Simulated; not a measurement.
# Sr4Pd4Al2, r2SCAN +U: a self-consistent calculation at fixed positions

Program: an electronic-structure code (development build), plane waves with its own PAW datasets. The cell is strained, with displaced atoms. It was generated, and needn't be a real material.

## Input

Lengths are in Å, energies in eV and positions fractional. Keys for the starting density, mixing and convergence are left out.

```yaml
crystal:
  lattice:
    - [-5.3365, -0.002419, 3.094998]
    - [5.376158, -0.01673, 3.163337]
    - [0.009122, 8.07693, 3.104482]
  atoms:
    - { symbol: Sr, position: [0.300497, 0.644697, 0.099166] }
    - { symbol: Sr, position: [0.749083, 0.406411, 0.907179] }
    - { symbol: Sr, position: [0.379459, 0.561928, 0.593358] }
    - { symbol: Sr, position: [0.138012, 0.997774, 0.396601] }
    - { symbol: Pd, position: [0.775147, 0.092934, 0.219194] }
    - { symbol: Pd, position: [0.343323, 0.987439, 0.751275] }
    - { symbol: Pd, position: [0.799493, 0.990775, 0.746509] }
    - { symbol: Pd, position: [0.765585, 0.59209, 0.257315] }
    - { symbol: Al, position: [0.00609, 0.991378, 0.988039] }
    - { symbol: Al, position: [0.782416, 0.27386, 0.516323] }
kpoints:
  mp_grid: { grid: [4, 4, 3], shift: [0.0, 0.5, 0.0] }
magnetization:
  spin_polarized: false
scf:
  occupations: { method: fermi_dirac }
  lower_state_search: "off"
hamiltonian:
  pseudopotentials: { kind: paw }
  xc: r2scan
  hubbard:
    projectors: all-electron-ortho-atomic
    sites: [{ species: Pd, l: d, u_eff: 3.73 }]
basis:
  ecutwfc: 500
```

## Result

- Free energy: -43248.1837 eV per cell, -4324.8184 eV per atom (its zero depends on the PAW datasets)
- Energy extrapolated to zero smearing: -43248.0938 eV per cell
- Valence electrons: 118
- k-points at the start of the run: 24
- Spin: not polarised

Electrons near each atom are the smooth valence density's integral over a sphere (radii in Å: Sr 1.40, Pd 1.40, Al 1.40). The spheres may overlap, only waves up to 11 Å⁻¹ are summed, and the values aren't ionic charges.

| Atom | Electrons |
|---|---|
| Sr 1 | 8.00 |
| Sr 2 | 8.00 |
| Sr 3 | 7.98 |
| Sr 4 | 7.99 |
| Pd 5 | 17.30 |
| Pd 6 | 17.34 |
| Pd 7 | 17.38 |
| Pd 8 | 17.31 |
| Al 9 | 1.97 |
| Al 10 | 1.98 |

Eigenvalues of the Hubbard occupation matrices (for one spin):

- Pd 5 4d: 0.96 0.97 0.97 0.98 0.99
- Pd 6 4d: 0.96 0.96 0.97 0.98 0.99
- Pd 7 4d: 0.96 0.96 0.97 0.98 0.99
- Pd 8 4d: 0.96 0.97 0.97 0.98 0.99

Long-wave Fourier components of the smooth valence density, as its integral over the cell times exp(-iG·r), in electrons:

| h k l | d, Å | Re | Im |
|---|---|---|---|
| 0 0 1 | 8.086 | 2.41 | 0.02 |
| 1 -1 0 | 5.356 | -3.73 | 3.61 |
| 0 1 0 | 5.161 | 22.6 | 4.96 |
| 0 1 1 | 5.140 | -1.70 | 21.3 |
| 1 0 0 | 5.106 | -0.58 | 24.2 |
| 1 0 1 | 5.094 | 20.3 | -3.03 |
| 1 -1 1 | 4.471 | -12.7 | -4.06 |
| 1 -1 -1 | 4.460 | -8.27 | 7.04 |
| 0 0 2 | 4.043 | -44.7 | -4.47 |
| 0 1 -1 | 3.840 | -4.99 | -22.3 |
| 0 1 2 | 3.814 | -23.8 | 1.73 |
| 1 0 -1 | 3.813 | -18.4 | 18.2 |
| 1 0 2 | 3.798 | -5.08 | -20.8 |
| 1 -1 2 | 3.231 | 23.6 | 2.76 |

This state isn't known to be the ground state.
